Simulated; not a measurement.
# Na6Co2O6, a composed functional: a self-consistent calculation at fixed positions

Program: an electronic-structure code (development build), plane waves with its own PAW datasets. The cell is strained, with displaced atoms. It was generated, and needn't be a real material.

## Input

Lengths are in Å, energies in eV and positions fractional. Keys for the starting density, mixing and convergence are left out.

```yaml
crystal:
  lattice:
    - [5.564541, 0.013002, -0.030774]
    - [0.488311, 5.81603, -0.014129]
    - [0.05298, 2.696234, 5.661977]
  atoms:
    - { symbol: Na, position: [0.425827, 0.26695, 0.752097] }
    - { symbol: Na, position: [0.544061, 0.753401, 0.24628] }
    - { symbol: Co, position: [0.393304, 0.177849, 0.319913], spin: 3.0 }
    - { symbol: Co, position: [0.614168, 0.802194, 0.70288], spin: 3.0 }
    - { symbol: Na, position: [0.880489, 0.240298, 0.060342] }
    - { symbol: Na, position: [0.131136, 0.784792, 0.950844] }
    - { symbol: O, position: [0.283779, 0.921359, 0.62489] }
    - { symbol: O, position: [0.701919, 0.06511, 0.380958] }
    - { symbol: O, position: [0.243735, 0.465466, 0.359036] }
    - { symbol: O, position: [0.758437, 0.526926, 0.691901] }
    - { symbol: O, position: [0.248226, 0.10577, 0.110089] }
    - { symbol: O, position: [0.73673, 0.917052, 0.861937] }
    - { symbol: Na, position: [0.023163, 0.749335, 0.425527] }
    - { symbol: Na, position: [0.973911, 0.252117, 0.556718] }
kpoints:
  mp_grid: { grid: [3, 4, 3], shift: [0.0, 0.0, 0.0] }
magnetization:
  spin_polarized: true
scf:
  occupations: { method: tetrahedron }
hamiltonian:
  pseudopotentials: { kind: paw }
  xc: { exchange: rpbe, correlation: pbe }
basis:
  ecutwfc: 420
```

## Result

- Free energy: -22612.6722 eV per cell, -1615.1909 eV per atom (its zero depends on the PAW datasets)
- Valence electrons: 124
- k-points at the start of the run: 19
- Spin: collinear
- Total spin moment of the cell: about 8.0 μB

Electrons near each atom are the smooth valence density's integral over a sphere (radii in Å: Na 1.40, Co 1.39, O 0.95). The spheres may overlap, only waves up to 11 Å⁻¹ are summed, and the values aren't ionic charges. The spin moments are the program's own, from other spheres that don't overlap.

| Atom | Electrons | Spin moment, μB |
|---|---|---|
| Na 1 | 8.42 | 0.00 |
| Na 2 | 8.39 | 0.00 |
| Co 3 | 17.73 | 2.49 |
| Co 4 | 18.30 | 2.41 |
| Na 5 | 8.64 | 0.01 |
| Na 6 | 8.55 | 0.01 |
| O 7 | 5.69 | 0.35 |
| O 8 | 5.74 | 0.35 |
| O 9 | 5.67 | 0.18 |
| O 10 | 5.70 | 0.29 |
| O 11 | 5.71 | 0.28 |
| O 12 | 5.81 | 0.35 |
| Na 13 | 8.54 | 0.01 |
| Na 14 | 8.57 | 0.00 |

Long-wave Fourier components of the smooth valence density, as its integral over the cell times exp(-iG·r), in electrons:

| h k l | d, Å | Re | Im |
|---|---|---|---|
| 0 0 1 | 5.668 | -16.1 | 1.21 |
| 1 0 0 | 5.540 | -13.9 | -1.47 |
| 0 1 0 | 5.255 | 21.2 | 0.02 |
| 0 1 1 | 5.090 | -15.7 | -0.72 |
| 1 0 -1 | 4.035 | 23.5 | 2.00 |
| 1 1 0 | 4.003 | -22.1 | -2.14 |
| 1 0 1 | 3.893 | -12.7 | 0.29 |
| 1 1 1 | 3.861 | 24.0 | -3.88 |
| 1 -1 0 | 3.647 | 2.94 | 0.40 |
| 1 -1 -1 | 3.645 | 3.82 | -4.50 |
| 0 1 -1 | 3.226 | 18.1 | 2.95 |
| 0 1 2 | 3.112 | -2.29 | -3.12 |
| 0 2 1 | 2.905 | -25.6 | 2.37 |
| 1 1 -1 | 2.887 | 2.66 | -2.74 |

This state isn't known to be the ground state.
